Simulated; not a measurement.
# YKS2, r2SCAN: a self-consistent calculation at fixed positions

Program: an electronic-structure code (development build), plane waves with its own PAW datasets. The cell is a known structure type with other elements put in, at an estimated volume. It was generated, and needn't be a real material.

## Input

Lengths are in Å, energies in eV and positions fractional. Keys for the starting density, mixing and convergence are left out.

```yaml
crystal:
  lattice:
    - [3.909301, 0.0, 0.0]
    - [-1.95465, 3.38556, 0.0]
    - [-1.95465, 1.12852, 7.354732]
  atoms:
    - { symbol: "Y", position: [0.5, 0.5, 0.5] }
    - { symbol: K, position: [0.0, 0.0, 0.0] }
    - { symbol: S, position: [0.2309, 0.7691, 0.6927] }
    - { symbol: S, position: [0.7691, 0.2309, 0.3073] }
kpoints:
  mp_grid: { grid: [5, 5, 3], shift: [0.0, 0.0, 0.5] }
magnetization:
  spin_polarized: false
scf:
  occupations: { method: methfessel_paxton, width: 0.0867 }
  lower_state_search: "off"
hamiltonian:
  pseudopotentials: { kind: paw }
  xc: r2scan
basis:
  ecutwfc: 500
```

## Result

- Free energy: -7222.4028 eV per cell, -1805.6007 eV per atom (its zero depends on the PAW datasets)
- Energy extrapolated to zero smearing: -7222.4028 eV per cell
- Valence electrons: 32
- k-points at the start of the run: 24
- Spin: not polarised

Electrons near each atom are the smooth valence density's integral over a sphere (radii in Å: Y 1.40, K 1.40, S 1.32). The spheres may overlap, only waves up to 11 Å⁻¹ are summed, and the values aren't ionic charges.

| Atom | Electrons |
|---|---|
| Y 1 | 8.93 |
| K 2 | 7.86 |
| S 3 | 5.49 |
| S 4 | 5.49 |

Long-wave Fourier components of the smooth valence density, as its integral over the cell times exp(-iG·r), in electrons:

| h k l | d, Å | Re | Im |
|---|---|---|---|
| 0 0 1 | 7.355 | -5.27 | 0.00 |
| 0 0 2 | 3.677 | 6.80 | 0.00 |
| 1 0 0 | 3.346 | 0.49 | 0.00 |
| 1 -1 -1 | 3.346 | 0.49 | 0.00 |
| 0 1 0 | 3.346 | 0.49 | 0.00 |
| 1 0 -1 | 3.237 | 5.10 | 0.00 |
| 1 -1 0 | 3.237 | 5.10 | 0.00 |
| 0 1 1 | 3.237 | 5.10 | 0.00 |
| 1 0 1 | 2.885 | 14.4 | 0.00 |
| 1 -1 -2 | 2.885 | 14.4 | 0.00 |
| 0 1 -1 | 2.885 | 14.4 | 0.00 |
| 1 0 -2 | 2.686 | 2.40 | 0.00 |
| 1 -1 1 | 2.686 | 2.40 | 0.00 |
| 0 1 2 | 2.686 | 2.40 | 0.00 |

This state isn't known to be the ground state.
